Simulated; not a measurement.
# NiGa15P16, PBE +U: a self-consistent calculation at fixed positions

Program: an electronic-structure code (development build), plane waves with its own PAW datasets. The cell is a crystal's, with a point defect. It was generated, and needn't be a real material.

## Input

Lengths are in Å, energies in eV and positions fractional. Keys for the starting density, mixing and convergence are left out.

```yaml
crystal:
  lattice:
    - [-5.52047409, 5.52047409, 5.52047409]
    - [5.52047409, -5.52047409, 5.52047409]
    - [5.52047409, 5.52047409, -5.52047409]
  atoms:
    - { symbol: Ni, position: [0.0, 0.0, 0.0], spin: 3.0 }
    - { symbol: Ga, position: [0.0, 0.25, 0.75] }
    - { symbol: Ga, position: [0.0, 0.5, 0.5] }
    - { symbol: Ga, position: [0.0, 0.75, 0.25] }
    - { symbol: Ga, position: [0.25, 0.0, 0.75] }
    - { symbol: Ga, position: [0.25, 0.25, 0.5] }
    - { symbol: Ga, position: [0.25, 0.5, 0.25] }
    - { symbol: Ga, position: [0.25, 0.75, 0.0] }
    - { symbol: Ga, position: [0.5, 0.0, 0.5] }
    - { symbol: Ga, position: [0.5, 0.25, 0.25] }
    - { symbol: Ga, position: [0.5, 0.5, 0.0] }
    - { symbol: Ga, position: [0.5, 0.75, 0.75] }
    - { symbol: Ga, position: [0.75, 0.0, 0.25] }
    - { symbol: Ga, position: [0.75, 0.25, 0.0] }
    - { symbol: Ga, position: [0.75, 0.5, 0.75] }
    - { symbol: Ga, position: [0.75, 0.75, 0.5] }
    - { symbol: P, position: [0.25, 0.25, 0.25] }
    - { symbol: P, position: [0.25, 0.5, 0.0] }
    - { symbol: P, position: [0.25, 0.75, 0.75] }
    - { symbol: P, position: [0.25, 0.0, 0.5] }
    - { symbol: P, position: [0.5, 0.25, 0.0] }
    - { symbol: P, position: [0.5, 0.5, 0.75] }
    - { symbol: P, position: [0.5, 0.75, 0.5] }
    - { symbol: P, position: [0.5, 0.0, 0.25] }
    - { symbol: P, position: [0.75, 0.25, 0.75] }
    - { symbol: P, position: [0.75, 0.5, 0.5] }
    - { symbol: P, position: [0.75, 0.75, 0.25] }
    - { symbol: P, position: [0.75, 0.0, 0.0] }
    - { symbol: P, position: [0.0, 0.25, 0.5] }
    - { symbol: P, position: [0.0, 0.5, 0.25] }
    - { symbol: P, position: [0.0, 0.75, 0.0] }
    - { symbol: P, position: [0.0, 0.0, 0.75] }
kpoints:
  mp_grid: { grid: [3, 3, 3], shift: [0.5, 0.5, 0.5] }
magnetization:
  spin_polarized: true
scf:
  occupations: { method: fermi_dirac, width: 0.0109 }
hamiltonian:
  pseudopotentials: { kind: paw }
  xc: pbe
  hubbard:
    projectors: all-electron-ortho-atomic
    sites: [{ species: Ni, l: d, u_eff: 3.64 }]
basis:
  ecutwfc: 420
```

## Result

- Free energy: -74686.0993 eV per cell, -2333.9406 eV per atom (its zero depends on the PAW datasets)
- Energy extrapolated to zero smearing: -74686.0969 eV per cell
- Valence electrons: 293
- k-points at the start of the run: 14 (the crystal's symmetry wasn't imposed)
- Spin: collinear

Electrons near each atom are the smooth valence density's integral over a sphere (radii in Å: Ni 1.38, Ga 1.40, P 1.39). The spheres may overlap, only waves up to 11 Å⁻¹ are summed, and the values aren't ionic charges. The spin moments are the program's own, from other spheres that don't overlap.

| Atom | Electrons | Spin moment, μB |
|---|---|---|
| Ni 1 | 17.44 | 1.21 |
| Ga 2 | 12.21 | 0.00 |
| Ga 3 | 12.21 | 0.00 |
| Ga 4 | 12.21 | 0.00 |
| Ga 5 | 12.20 | 0.00 |
| Ga 6 | 12.21 | 0.00 |
| Ga 7 | 12.21 | 0.00 |
| Ga 8 | 12.20 | 0.00 |
| Ga 9 | 12.21 | 0.00 |
| Ga 10 | 12.20 | 0.00 |
| Ga 11 | 12.21 | 0.00 |
| Ga 12 | 12.20 | 0.00 |
| Ga 13 | 12.20 | 0.00 |
| Ga 14 | 12.20 | 0.00 |
| Ga 15 | 12.21 | 0.00 |
| Ga 16 | 12.21 | 0.00 |
| P 17 | 4.55 | 0.06 |
| P 18 | 4.60 | 0.00 |
| P 19 | 4.60 | 0.00 |
| P 20 | 4.60 | 0.00 |
| P 21 | 4.60 | 0.00 |
| P 22 | 4.60 | 0.01 |
| P 23 | 4.60 | 0.01 |
| P 24 | 4.60 | 0.00 |
| P 25 | 4.60 | 0.01 |
| P 26 | 4.60 | 0.00 |
| P 27 | 4.60 | 0.01 |
| P 28 | 4.55 | 0.02 |
| P 29 | 4.60 | 0.01 |
| P 30 | 4.60 | 0.01 |
| P 31 | 4.55 | 0.06 |
| P 32 | 4.55 | 0.06 |

Eigenvalues of the Hubbard occupation matrices (spin up; spin down):

- Ni 1 3d: 0.96 0.98 0.98 0.99 0.99; 0.41 0.41 0.92 0.98 0.98

Long-wave Fourier components of the smooth valence density, as its integral over the cell times exp(-iG·r), in electrons:

| h k l | d, Å | Re | Im |
|---|---|---|---|
| 1 0 0 | 7.807 | 5.04 | -0.02 |
| 0 0 1 | 7.807 | 5.04 | 0.00 |
| 0 1 0 | 7.807 | 5.04 | 0.00 |
| 0 1 -1 | 7.807 | 5.04 | 0.00 |
| 1 0 -1 | 7.807 | 5.04 | -0.02 |
| 1 -1 0 | 7.807 | 5.04 | -0.02 |
| 1 1 -1 | 5.521 | 4.96 | -0.01 |
| 1 -1 1 | 5.521 | 4.96 | -0.01 |
| 1 -1 -1 | 5.521 | 4.96 | -0.01 |
| 1 0 1 | 4.507 | 4.90 | -0.02 |
| 1 1 0 | 4.507 | 4.90 | -0.02 |
| 0 1 1 | 4.507 | 4.91 | 0.02 |
| 0 1 -2 | 4.507 | 4.91 | 0.02 |
| 0 2 -1 | 4.507 | 4.91 | -0.02 |

This state isn't known to be the ground state.
